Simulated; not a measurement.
# Cr2O6Tl2, PBEsol: a self-consistent calculation at fixed positions

Program: an electronic-structure code (development build), plane waves with its own PAW datasets. The cell is a known structure type with other elements put in, at an estimated volume. It was generated, and needn't be a real material.

## Input

Lengths are in Å, energies in eV and positions fractional. Keys for the starting density, mixing and convergence are left out.

```yaml
crystal:
  lattice:
    - [3.70395918, 0.0, 0.0]
    - [0.0, 3.70395918, 0.0]
    - [0.0, 0.0, 7.40791835]
  atoms:
    - { symbol: Cr, position: [0.0, 0.0, 0.0], spin: 1.0 }
    - { symbol: Cr, position: [0.0, 0.0, 0.5], spin: 1.0 }
    - { symbol: O, position: [0.5, 0.0, 0.0] }
    - { symbol: O, position: [0.5, 0.0, 0.5] }
    - { symbol: O, position: [0.0, 0.5, 0.0] }
    - { symbol: O, position: [0.0, 0.5, 0.5] }
    - { symbol: O, position: [0.0, 0.0, 0.25] }
    - { symbol: O, position: [0.0, 0.0, 0.75] }
    - { symbol: Tl, position: [0.5, 0.5, 0.25] }
    - { symbol: Tl, position: [0.5, 0.5, 0.75] }
kpoints:
  mp_grid: { grid: [5, 5, 3], shift: [0.5, 0.5, 0.5] }
magnetization:
  spin_polarized: true
scf:
  occupations: { method: fermi_dirac, width: 0.0389 }
hamiltonian:
  pseudopotentials: { kind: paw }
  xc: pbesol
basis:
  ecutwfc: 420
```

## Result

- Free energy: -32652.3919 eV per cell, -3265.2392 eV per atom (its zero depends on the PAW datasets)
- Energy extrapolated to zero smearing: -32652.3816 eV per cell
- Valence electrons: 90
- k-points at the start of the run: 38 (the crystal's symmetry wasn't imposed)
- Spin: collinear
- Total spin moment of the cell: about 0.0 μB

Electrons near each atom are the smooth valence density's integral over a sphere (radii in Å: Cr 1.40, O 0.95, Tl 1.40). The spheres may overlap, only waves up to 11 Å⁻¹ are summed, and the values aren't ionic charges. The spin moments are the program's own, from other spheres that don't overlap.

| Atom | Electrons | Spin moment, μB |
|---|---|---|
| Cr 1 | 15.41 | -0.92 |
| Cr 2 | 15.41 | 0.92 |
| O 3 | 5.71 | 0.06 |
| O 4 | 5.71 | -0.06 |
| O 5 | 5.71 | 0.06 |
| O 6 | 5.71 | -0.06 |
| O 7 | 5.71 | 0.00 |
| O 8 | 5.71 | 0.00 |
| Tl 9 | 11.26 | 0.00 |
| Tl 10 | 11.26 | 0.00 |

Long-wave Fourier components of the smooth valence density, as its integral over the cell times exp(-iG·r), in electrons:

| h k l | d, Å | Re | Im |
|---|---|---|---|
| 0 1 0 | 3.704 | 13.9 | 0.00 |
| 1 0 0 | 3.704 | 13.9 | 0.00 |
| 0 0 2 | 3.704 | 13.9 | 0.00 |
| 1 1 0 | 2.619 | 20.5 | 0.00 |
| 1 -1 0 | 2.619 | 20.5 | 0.00 |
| 0 1 2 | 2.619 | 20.5 | 0.00 |
| 0 1 -2 | 2.619 | 20.5 | 0.00 |
| 1 0 2 | 2.619 | 20.5 | 0.00 |
| 1 0 -2 | 2.619 | 20.5 | 0.00 |
| 1 1 2 | 2.139 | -14.3 | 0.00 |
| 1 1 -2 | 2.139 | -14.3 | 0.00 |
| 1 -1 2 | 2.139 | -14.3 | 0.00 |
| 1 -1 -2 | 2.139 | -14.3 | 0.00 |
| 0 2 0 | 1.852 | 34.6 | 0.00 |

This state isn't known to be the ground state.
